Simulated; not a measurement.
# Mo6NaSe8, a composed functional: a self-consistent calculation at fixed positions

Program: an electronic-structure code (development build), plane waves with its own PAW datasets. The cell is strained, with displaced atoms. It was generated, and needn't be a real material.

## Input

Lengths are in Å, energies in eV and positions fractional. Keys for the starting density, mixing and convergence are left out.

```yaml
crystal:
  lattice:
    - [4.788327, 2.733198, 3.815857]
    - [-4.811944, 2.73776, 3.841572]
    - [-0.007858, -5.596074, 3.91724]
  atoms:
    - { symbol: Mo, position: [0.372981, 0.558082, 0.232038] }
    - { symbol: Mo, position: [0.225949, 0.399456, 0.547784] }
    - { symbol: Mo, position: [0.59627, 0.21657, 0.399104] }
    - { symbol: Mo, position: [0.583216, 0.438329, 0.749259] }
    - { symbol: Mo, position: [0.765377, 0.578148, 0.434084] }
    - { symbol: Mo, position: [0.470728, 0.761302, 0.597234] }
    - { symbol: Na, position: [0.000466, 0.025134, 0.988783] }
    - { symbol: Se, position: [0.749012, 0.350198, 0.140012] }
    - { symbol: Se, position: [0.110437, 0.762259, 0.371996] }
    - { symbol: Se, position: [0.357229, 0.122446, 0.782399] }
    - { symbol: Se, position: [0.244041, 0.626069, 0.887087] }
    - { symbol: Se, position: [0.878541, 0.244097, 0.638849] }
    - { symbol: Se, position: [0.612453, 0.872328, 0.25138] }
    - { symbol: Se, position: [0.23663, 0.227585, 0.228508] }
    - { symbol: Se, position: [0.757142, 0.762365, 0.774257] }
kpoints:
  mp_grid: { grid: [3, 3, 3], shift: [0.5, 0.0, 0.0] }
magnetization:
  spin_polarized: false
scf:
  occupations: { method: fermi_dirac }
  lower_state_search: "off"
hamiltonian:
  pseudopotentials: { kind: paw }
  xc: { exchange: { pbe: 0.11, rpw86: 0.89 }, correlation: vwn5 }
basis:
  ecutwfc: 420
```

## Result

- Free energy: -76047.8282 eV per cell, -5069.8552 eV per atom (its zero depends on the PAW datasets)
- Energy extrapolated to zero smearing: -76047.6848 eV per cell
- Valence electrons: 221
- k-points at the start of the run: 14
- Spin: not polarised

Electrons near each atom are the smooth valence density's integral over a sphere (radii in Å: Mo 1.40, Na 1.40, Se 1.40). The spheres may overlap, only waves up to 11 Å⁻¹ are summed, and the values aren't ionic charges.

| Atom | Electrons |
|---|---|
| Mo 1 | 12.86 |
| Mo 2 | 12.74 |
| Mo 3 | 12.96 |
| Mo 4 | 12.92 |
| Mo 5 | 12.90 |
| Mo 6 | 12.94 |
| Na 7 | 8.35 |
| Se 8 | 15.41 |
| Se 9 | 15.18 |
| Se 10 | 15.13 |
| Se 11 | 15.17 |
| Se 12 | 15.29 |
| Se 13 | 15.26 |
| Se 14 | 15.34 |
| Se 15 | 15.45 |

Long-wave Fourier components of the smooth valence density, as its integral over the cell times exp(-iG·r), in electrons:

| h k l | d, Å | Re | Im |
|---|---|---|---|
| 0 0 1 | 6.830 | -25.5 | -2.24 |
| 0 1 0 | 6.737 | -25.3 | -3.78 |
| 1 0 0 | 6.704 | -26.1 | 0.97 |
| 0 1 -1 | 4.809 | 13.1 | -1.49 |
| 1 0 -1 | 4.805 | 8.46 | -7.33 |
| 1 -1 0 | 4.800 | 7.10 | 5.04 |
| 0 1 1 | 4.784 | 7.41 | -1.91 |
| 1 0 1 | 4.764 | 3.27 | -7.82 |
| 1 1 0 | 4.705 | 5.79 | -2.44 |
| 1 -1 -1 | 3.932 | 9.24 | -7.91 |
| 1 -1 1 | 3.923 | 6.84 | 7.77 |
| 1 1 -1 | 3.893 | 1.91 | 3.60 |
| 1 1 1 | 3.857 | 18.9 | 0.38 |
| 0 0 2 | 3.415 | -39.8 | 6.12 |

This state isn't known to be the ground state.
